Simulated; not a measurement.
# Cu3VSe4, PBE +U with spin-orbit coupling: a self-consistent calculation at fixed positions

Program: an electronic-structure code (development build), plane waves with its own PAW datasets. The cell matches entry 8101225 of the Crystallography Open Database, at 1.001 times its volume per atom.

## Input

Lengths are in Å, energies in eV and positions fractional. Keys for the starting density, mixing and convergence are left out.

```yaml
crystal:
  lattice:
    - [5.565789, 0.0, 0.0]
    - [0.0, 5.565789, 0.0]
    - [0.0, 0.0, 5.565789]
  atoms:
    - { symbol: Cu, position: [0.0, 0.5, 0.5], spin: 1, spin_axis: [0.0, 0.0, 1.0] }
    - { symbol: Cu, position: [0.5, 0.0, 0.5], spin: 1, spin_axis: [0.0, 0.0, 1.0] }
    - { symbol: Cu, position: [0.5, 0.5, 0.0], spin: 1, spin_axis: [0.0, 0.0, 1.0] }
    - { symbol: V, position: [0.5, 0.5, 0.5], spin: 2, spin_axis: [0.0, 0.0, 1.0] }
    - { symbol: Se, position: [0.2554, 0.2554, 0.2554] }
    - { symbol: Se, position: [0.2554, 0.7446, 0.7446] }
    - { symbol: Se, position: [0.7446, 0.7446, 0.2554] }
    - { symbol: Se, position: [0.7446, 0.2554, 0.7446] }
kpoints:
  mp_grid: { grid: [3, 3, 3], shift: [0.5, 0.5, 0.5] }
magnetization:
  noncollinear: true
  spin_orbit: true
scf:
  occupations: { method: fermi_dirac }
hamiltonian:
  pseudopotentials: { kind: paw_fr }
  xc: pbe
  hubbard:
    projectors: all-electron-ortho-atomic
    sites:
      - { species: Cu, l: d, u_eff: 2.56 }
      - { species: V, l: d, u_eff: 1.66 }
basis:
  ecutwfc: 420
```

## Result

- Free energy: -44667.0989 eV per cell, -5583.3874 eV per atom (its zero depends on the PAW datasets)
- Energy extrapolated to zero smearing: -44667.0970 eV per cell
- Valence electrons: 134
- k-points at the start of the run: 7
- Spin: spinor wavefunctions, with every site's spin moment under 0.01 μB

Electrons near each atom are the smooth valence density's integral over a sphere (radii in Å: Cu 1.40, V 1.40, Se 1.40). The spheres may overlap, only waves up to 11 Å⁻¹ are summed, and the values aren't ionic charges.

| Atom | Electrons |
|---|---|
| Cu 1 | 18.74 |
| Cu 2 | 18.74 |
| Cu 3 | 18.74 |
| V 4 | 12.43 |
| Se 5 | 15.13 |
| Se 6 | 15.13 |
| Se 7 | 15.13 |
| Se 8 | 15.13 |

Eigenvalues of the Hubbard occupation matrices (spin and orbital together):

- Cu 1 3d: 0.96 0.96 0.96 0.96 0.98 0.98 0.98 0.98 0.99 0.99
- Cu 2 3d: 0.96 0.96 0.96 0.96 0.98 0.98 0.98 0.98 0.99 0.99
- Cu 3 3d: 0.96 0.96 0.96 0.96 0.98 0.98 0.98 0.98 0.99 0.99
- V 4 3d: 0.32 0.32 0.32 0.32 0.41 0.41 0.46 0.46 0.46 0.46

Long-wave Fourier components of the smooth valence density, as its integral over the cell times exp(-iG·r), in electrons:

| h k l | d, Å | Re | Im |
|---|---|---|---|
| 0 0 1 | 5.566 | -30.4 | 0.00 |
| 0 1 0 | 5.566 | -30.4 | 0.00 |
| 1 0 0 | 5.566 | -30.4 | 0.00 |
| 0 1 1 | 3.936 | -6.29 | 0.00 |
| 0 1 -1 | 3.936 | -6.29 | 0.00 |
| 1 0 1 | 3.936 | -6.29 | 0.00 |
| 1 0 -1 | 3.936 | -6.29 | 0.00 |
| 1 1 0 | 3.936 | -6.29 | 0.00 |
| 1 -1 0 | 3.936 | -6.29 | 0.00 |
| 1 1 1 | 3.213 | 36.3 | 45.2 |
| 1 1 -1 | 3.213 | 36.3 | -45.2 |
| 1 -1 1 | 3.213 | 36.3 | -45.2 |
| 1 -1 -1 | 3.213 | 36.3 | 45.2 |
| 0 0 2 | 2.783 | 8.77 | 0.00 |

This state isn't known to be the ground state.
